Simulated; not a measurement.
# Mn2NbO3, HSE06: a self-consistent calculation at fixed positions

Program: an electronic-structure code (development build), plane waves with its own PAW datasets. The cell is a known structure type with other elements put in, then strained and with its atoms displaced. It was generated, and needn't be a real material.

## Input

Lengths are in Å, energies in eV and positions fractional. Keys for the starting density, mixing and convergence are left out.

```yaml
crystal:
  lattice:
    - [2.709952, 4.547293, 0.080661]
    - [-2.616605, 4.493399, 0.017998]
    - [0.042137, 0.038302, 3.551879]
  atoms:
    - { symbol: Mn, position: [0.35227, 0.299196, 0.433797], spin: 4.5 }
    - { symbol: Mn, position: [0.682687, 0.657112, 0.376571], spin: 4.5 }
    - { symbol: Nb, position: [0.022732, 0.96307, 0.017575], spin: 1.0 }
    - { symbol: O, position: [0.504491, 0.494218, 0.910246] }
    - { symbol: O, position: [0.414158, 0.02398, 0.972703] }
    - { symbol: O, position: [0.94715, 0.540142, 0.93619] }
kpoints:
  mp_grid: { grid: [2, 2, 3], shift: [0, 0, 0] }
magnetization:
  spin_polarized: true
scf:
  occupations: { method: fermi_dirac, width: 0.0116 }
  lower_state_search: full
hamiltonian:
  pseudopotentials: { kind: paw }
  xc: hse06
basis:
  ecutwfc: 420
```

## Result

The hybrid ran on the mesh above. Its free energy and density were then corrected to a 4×4×5 mesh, by adding the change that a PBE run showed between the two meshes.

- Free energy: -14049.8750 eV per cell, -2341.6458 eV per atom (its zero depends on the PAW datasets)
- Valence electrons: 61
- k-points at the start of the run: 8
- Spin: collinear
- Total spin moment of the cell: about 7.2 μB

Electrons near each atom are the smooth valence density's integral over a sphere (radii in Å: Mn 1.40, Nb 1.40, O 0.95). The spheres may overlap, only waves up to 11 Å⁻¹ are summed, and the values aren't ionic charges. The spin moments are the program's own, from other spheres that don't overlap.

| Atom | Electrons | Spin moment, μB |
|---|---|---|
| Mn 1 | 13.84 | 4.09 |
| Mn 2 | 14.07 | 3.88 |
| Nb 3 | 10.81 | -1.24 |
| O 4 | 5.56 | 0.09 |
| O 5 | 5.64 | 0.08 |
| O 6 | 5.62 | 0.10 |

Long-wave Fourier components of the smooth valence density, as its integral over the cell times exp(-iG·r), in electrons:

| h k l | d, Å | Re | Im |
|---|---|---|---|
| 1 0 0 | 4.628 | -8.17 | -0.85 |
| 0 1 0 | 4.548 | -6.81 | 1.08 |
| 1 1 0 | 4.519 | -9.49 | -1.97 |
| 0 0 1 | 3.550 | 3.08 | -7.84 |
| 1 0 1 | 2.861 | 13.8 | 2.26 |
| 1 1 1 | 2.821 | 8.69 | 2.53 |
| 0 1 -1 | 2.811 | 7.32 | 3.26 |
| 0 1 1 | 2.786 | 11.1 | 5.46 |
| 1 0 -1 | 2.776 | 7.86 | -4.10 |
| 1 1 -1 | 2.763 | 12.7 | -8.02 |
| 1 -1 0 | 2.662 | 21.6 | -12.1 |
| 2 1 0 | 2.645 | 19.4 | -0.15 |
| 1 2 0 | 2.600 | 19.9 | 3.00 |
| 2 0 0 | 2.314 | 4.67 | 5.68 |

This state isn't known to be the ground state.
